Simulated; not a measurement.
# Cu3NbS4, a composed functional: a self-consistent calculation at fixed positions

Program: an electronic-structure code (development build), plane waves with its own PAW datasets. The cell is strained, with displaced atoms. It was generated, and needn't be a real material.

## Input

Lengths are in Å, energies in eV and positions fractional. Keys for the starting density, mixing and convergence are left out.

```yaml
crystal:
  lattice:
    - [5.231195, 0.012009, -0.161164]
    - [0.012009, 5.485532, -0.109733]
    - [-0.161164, -0.109733, 5.267609]
  atoms:
    - { symbol: Cu, position: [0.497595, 0.001039, 0.001156] }
    - { symbol: Cu, position: [0.007414, 0.499739, 0.995158] }
    - { symbol: Cu, position: [0.001293, 0.998533, 0.499457] }
    - { symbol: Nb, position: [0.001158, 0.99893, 0.997848] }
    - { symbol: S, position: [0.232867, 0.240839, 0.2473] }
    - { symbol: S, position: [0.242916, 0.753992, 0.760264] }
    - { symbol: S, position: [0.764037, 0.754468, 0.243886] }
    - { symbol: S, position: [0.753535, 0.246524, 0.760091] }
kpoints:
  mp_grid: { grid: [4, 4, 4], shift: [0.0, 0.0, 0.0] }
magnetization:
  spin_polarized: false
scf:
  occupations: { method: gaussian, width: 0.0416 }
  lower_state_search: "off"
hamiltonian:
  pseudopotentials: { kind: paw }
  xc:
    exchange: { pbe: { weight: 1.0, kappa: 0.865, mu: 0.2274 } }
    correlation: pbe
basis:
  ecutwfc: 420
```

## Result

- Free energy: -28066.3111 eV per cell, -3508.2889 eV per atom (its zero depends on the PAW datasets)
- Energy extrapolated to zero smearing: -28066.3111 eV per cell
- Valence electrons: 94
- k-points at the start of the run: 36
- Spin: not polarised

Electrons near each atom are the smooth valence density's integral over a sphere (radii in Å: Cu 1.40, Nb 1.40, S 1.32). The spheres may overlap, only waves up to 11 Å⁻¹ are summed, and the values aren't ionic charges.

| Atom | Electrons |
|---|---|
| Cu 1 | 19.00 |
| Cu 2 | 18.99 |
| Cu 3 | 19.04 |
| Nb 4 | 12.25 |
| S 5 | 5.68 |
| S 6 | 5.63 |
| S 7 | 5.56 |
| S 8 | 5.60 |

Long-wave Fourier components of the smooth valence density, as the integral over the cell of the density times exp(-iG·r), in electrons:

| h k l | d, Å | Re | Im |
|---|---|---|---|
| 0 1 0 | 5.482 | 28.4 | 0.11 |
| 0 0 1 | 5.257 | 28.2 | 0.46 |
| 1 0 0 | 5.224 | 28.5 | -1.24 |
| 0 1 -1 | 3.874 | -7.37 | 0.54 |
| 1 0 -1 | 3.824 | -7.42 | -1.05 |
| 1 1 0 | 3.787 | -7.32 | 0.46 |
| 1 -1 0 | 3.777 | -7.41 | -0.10 |
| 0 1 1 | 3.720 | -7.41 | -0.82 |
| 1 0 1 | 3.597 | -7.45 | -0.63 |
| 1 1 -1 | 3.184 | -37.1 | -10.7 |
| 1 -1 -1 | 3.091 | -37.4 | 11.8 |
| 1 -1 1 | 3.044 | -37.1 | -10.5 |
| 1 1 1 | 2.972 | -36.7 | 10.4 |
| 0 2 0 | 2.741 | 39.2 | 0.09 |

This state isn't known to be the ground state.
